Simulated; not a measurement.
# Si4Ir4Ca2, r2SCAN: a self-consistent calculation at fixed positions

Program: an electronic-structure code (development build), plane waves with its own PAW datasets. The cell is a known structure type with other elements put in, at an estimated volume. It was generated, and needn't be a real material.

## Input

Lengths are in Å, energies in eV and positions fractional. Keys for the starting density, mixing and convergence are left out.

```yaml
crystal:
  lattice:
    - [0.0, 5.023116, 3.18903]
    - [0.0, -5.023116, 3.18903]
    - [5.82078, 0.0, -3.18903]
  atoms:
    - { symbol: Si, position: [0.3202, 0.6798, 0.0] }
    - { symbol: Si, position: [0.6798, 0.3202, 0.0] }
    - { symbol: Si, position: [0.4298, 0.5702, 0.5] }
    - { symbol: Si, position: [0.0702, 0.9298, 0.5] }
    - { symbol: Ir, position: [0.371, 0.371, 0.742] }
    - { symbol: Ir, position: [0.629, 0.629, 0.258] }
    - { symbol: Ir, position: [0.379, 0.879, 0.758] }
    - { symbol: Ir, position: [0.121, 0.621, 0.242] }
    - { symbol: Ca, position: [0.0, 0.0, 0.0] }
    - { symbol: Ca, position: [0.75, 0.25, 0.5] }
kpoints:
  mp_grid: { grid: [4, 4, 3], shift: [0.5, 0.5, 0.0] }
magnetization:
  spin_polarized: false
scf:
  occupations: { method: gaussian, width: 0.0526 }
  lower_state_search: "off"
hamiltonian:
  pseudopotentials: { kind: paw }
  xc: r2scan
basis:
  ecutwfc: 500
```

## Result

- Free energy: -54003.2437 eV per cell, -5400.3244 eV per atom (its zero depends on the PAW datasets)
- Energy extrapolated to zero smearing: -54003.2409 eV per cell
- Valence electrons: 104
- k-points at the start of the run: 16
- Spin: not polarised

Electrons near each atom are the smooth valence density's integral over a sphere (radii in Å: Si 1.40, Ir 1.40, Ca 1.40). The spheres may overlap, only waves up to 11 Å⁻¹ are summed, and the values aren't ionic charges.

| Atom | Electrons |
|---|---|
| Si 1 | 4.27 |
| Si 2 | 4.27 |
| Si 3 | 4.27 |
| Si 4 | 4.27 |
| Ir 5 | 16.45 |
| Ir 6 | 16.45 |
| Ir 7 | 16.45 |
| Ir 8 | 16.45 |
| Ca 9 | 8.34 |
| Ca 10 | 8.34 |

Long-wave Fourier components of the smooth valence density, as its integral over the cell times exp(-iG·r), in electrons:

| h k l | d, Å | Re | Im |
|---|---|---|---|
| 0 1 0 | 4.887 | -13.5 | 13.5 |
| 0 1 -1 | 4.887 | -13.5 | -13.5 |
| 1 0 0 | 4.887 | -13.5 | -13.5 |
| 1 0 -1 | 4.887 | -13.5 | 13.5 |
| 1 -1 1 | 3.803 | 6.04 | 0.00 |
| 1 -1 -1 | 3.803 | 6.04 | 0.00 |
| 0 1 1 | 3.148 | 20.7 | 20.7 |
| 0 1 -2 | 3.148 | 20.7 | -20.7 |
| 1 0 1 | 3.148 | 20.7 | -20.7 |
| 1 0 -2 | 3.148 | 20.7 | 20.7 |
| 0 0 2 | 2.910 | -23.6 | 0.00 |
| 1 -2 0 | 2.873 | -6.12 | 6.12 |
| 1 -2 1 | 2.873 | -6.12 | -6.12 |
| 2 -1 0 | 2.873 | -6.12 | 6.12 |

This state isn't known to be the ground state.
